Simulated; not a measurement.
# Ca4Ti4O12, PBE +U: a self-consistent calculation at fixed positions

Program: an electronic-structure code (development build), plane waves with its own PAW datasets. The cell matches entry 1567489 of the Crystallography Open Database, at 1.003 times its volume per atom.

## Input

Lengths are in Å, energies in eV and positions fractional. Keys for the starting density, mixing and convergence are left out.

```yaml
crystal:
  lattice:
    - [-2.75162942, 2.75162942, 3.89483876]
    - [5.50325883, -5.50325883, 7.78967751]
    - [2.75162942, 2.75162942, -3.89483876]
  atoms:
    - { symbol: Ca, position: [0.75, 0.125, 0.5] }
    - { symbol: Ca, position: [0.75, 0.625, 0.5] }
    - { symbol: Ca, position: [0.25, 0.375, 0.5] }
    - { symbol: Ca, position: [0.25, 0.875, 0.5] }
    - { symbol: Ti, position: [0.0, 0.0, 0.0] }
    - { symbol: Ti, position: [0.0, 0.5, 0.0] }
    - { symbol: Ti, position: [0.5, 0.25, 0.0] }
    - { symbol: Ti, position: [0.5, 0.75, 0.0] }
    - { symbol: O, position: [0.25, 0.125, 0.0] }
    - { symbol: O, position: [0.25, 0.625, 0.0] }
    - { symbol: O, position: [0.75, 0.375, 0.0] }
    - { symbol: O, position: [0.75, 0.875, 0.0] }
    - { symbol: O, position: [0.7284, 0.1142, 0.9568] }
    - { symbol: O, position: [0.7284, 0.6142, 0.9568] }
    - { symbol: O, position: [0.2284, 0.1358, 0.5] }
    - { symbol: O, position: [0.2284, 0.6358, 0.5] }
    - { symbol: O, position: [0.2716, 0.3858, 0.0432] }
    - { symbol: O, position: [0.2716, 0.8858, 0.0432] }
    - { symbol: O, position: [0.7716, 0.3642, 0.5] }
    - { symbol: O, position: [0.7716, 0.8642, 0.5] }
kpoints:
  mp_grid: { grid: [4, 2, 5], shift: [0.5, 0.5, 0.0] }
magnetization:
  spin_polarized: true
scf:
  occupations: { method: cold, width: 0.0242 }
hamiltonian:
  pseudopotentials: { kind: paw }
  xc: pbe
  hubbard:
    projectors: all-electron-ortho-atomic
    sites: [{ species: Ti, l: d, u: 2.42, j: 0.79 }]
basis:
  ecutwfc: 420
```

## Result

- Free energy: -24101.7434 eV per cell, -1205.0872 eV per atom (its zero depends on the PAW datasets)
- Energy extrapolated to zero smearing: -24101.7434 eV per cell
- Valence electrons: 160
- k-points at the start of the run: 20
- Spin: collinear, with every site's spin moment under 0.01 μB

Electrons near each atom are the smooth valence density's integral over a sphere (radii in Å: Ca 1.40, Ti 1.40, O 0.95). The spheres may overlap, only waves up to 11 Å⁻¹ are summed, and the values aren't ionic charges.

| Atom | Electrons |
|---|---|
| Ca 1 | 8.35 |
| Ca 2 | 8.35 |
| Ca 3 | 8.35 |
| Ca 4 | 8.35 |
| Ti 5 | 12.03 |
| Ti 6 | 12.03 |
| Ti 7 | 12.03 |
| Ti 8 | 12.03 |
| O 9 | 5.74 |
| O 10 | 5.74 |
| O 11 | 5.74 |
| O 12 | 5.74 |
| O 13 | 5.74 |
| O 14 | 5.74 |
| O 15 | 5.74 |
| O 16 | 5.74 |
| O 17 | 5.74 |
| O 18 | 5.74 |
| O 19 | 5.74 |
| O 20 | 5.74 |

Long-wave Fourier components of the smooth valence density, as its integral over the cell times exp(-iG·r), in electrons:

| h k l | d, Å | Re | Im |
|---|---|---|---|
| 1 2 -1 | 3.895 | 27.6 | 0.00 |
| 1 -2 0 | 3.891 | 26.8 | 0.00 |
| 0 0 1 | 3.891 | 26.8 | 0.00 |
| 2 0 -1 | 2.753 | 29.6 | 0.00 |
| 1 2 -2 | 2.753 | 29.6 | 0.00 |
| 0 4 -1 | 2.753 | 29.6 | 0.00 |
| 1 2 0 | 2.753 | 29.6 | 0.00 |
| 1 -2 1 | 2.752 | 31.5 | 0.00 |
| 1 -2 -1 | 2.752 | 31.5 | 0.00 |
| 2 -2 0 | 2.347 | 7.90 | 0.00 |
| 0 2 -2 | 2.347 | -7.90 | 0.00 |
| 2 -2 -1 | 2.347 | -7.90 | 0.00 |
| 1 0 -2 | 2.347 | 7.90 | 0.00 |
| 1 -4 1 | 2.347 | 7.90 | 0.00 |

This state isn't known to be the ground state.
